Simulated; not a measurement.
# Br6Ir2, PBE: a self-consistent calculation at fixed positions

Program: an electronic-structure code (development build), plane waves with its own PAW datasets. The cell is strained, with displaced atoms. It was generated, and needn't be a real material.

## Input

Lengths are in Å, energies in eV and positions fractional. Keys for the starting density, mixing and convergence are left out.

```yaml
crystal:
  lattice:
    - [6.224418, -0.170921, 0.032509]
    - [3.261155, -5.947004, 0.001616]
    - [1.977315, -0.07116, -6.110861]
  atoms:
    - { symbol: Br, position: [0.424221, 0.661104, 0.241323] }
    - { symbol: Br, position: [0.939091, 0.649619, 0.757339] }
    - { symbol: Br, position: [0.56607, 0.346334, 0.78088] }
    - { symbol: Br, position: [0.063225, 0.336054, 0.230579] }
    - { symbol: Ir, position: [0.180425, 0.672447, 0.993505] }
    - { symbol: Ir, position: [0.846926, 0.323478, 0.992377] }
    - { symbol: Br, position: [0.227524, 0.995549, 0.77755] }
    - { symbol: Br, position: [0.774058, 0.990535, 0.230328] }
kpoints:
  mp_grid: { grid: [4, 3, 3], shift: [0.0, 0.0, 0.0] }
magnetization:
  spin_polarized: false
scf:
  occupations: { method: gaussian, width: 0.14 }
  lower_state_search: "off"
hamiltonian:
  pseudopotentials: { kind: paw }
  xc: pbe
basis:
  ecutwfc: 420
```

## Result

- Free energy: -40571.1896 eV per cell, -5071.3987 eV per atom (its zero depends on the PAW datasets)
- Energy extrapolated to zero smearing: -40571.1896 eV per cell
- Valence electrons: 76
- k-points at the start of the run: 19
- Spin: not polarised

Electrons near each atom are the smooth valence density's integral over a sphere (radii in Å: Br 1.40, Ir 1.40). The spheres may overlap, only waves up to 11 Å⁻¹ are summed, and the values aren't ionic charges.

| Atom | Electrons |
|---|---|
| Br 1 | 6.07 |
| Br 2 | 6.06 |
| Br 3 | 6.18 |
| Br 4 | 6.15 |
| Ir 5 | 15.88 |
| Ir 6 | 15.90 |
| Br 7 | 6.13 |
| Br 8 | 6.03 |

Long-wave Fourier components of the smooth valence density, as the integral over the cell of the density times exp(-iG·r), in electrons:

| h k l | d, Å | Re | Im |
|---|---|---|---|
| 0 0 1 | 6.121 | 33.4 | 1.15 |
| 0 1 0 | 5.855 | -14.4 | 0.17 |
| 1 1 0 | 5.395 | 16.9 | -1.32 |
| 1 0 0 | 5.188 | 15.6 | -1.55 |
| 1 1 1 | 4.755 | 14.2 | -0.50 |
| 1 0 1 | 4.596 | 14.5 | -0.72 |
| 0 1 1 | 4.243 | -11.0 | -1.91 |
| 0 1 -1 | 4.220 | -11.4 | 0.17 |
| 1 1 -1 | 3.583 | 13.3 | -1.58 |
| 1 0 -1 | 3.527 | 9.84 | -1.53 |
| 1 2 0 | 3.335 | -21.2 | 1.37 |
| 1 -1 0 | 3.189 | -20.2 | 2.14 |
| 1 2 1 | 3.171 | -2.35 | 0.92 |
| 0 0 2 | 3.061 | 3.31 | 2.43 |

This state isn't known to be the ground state.
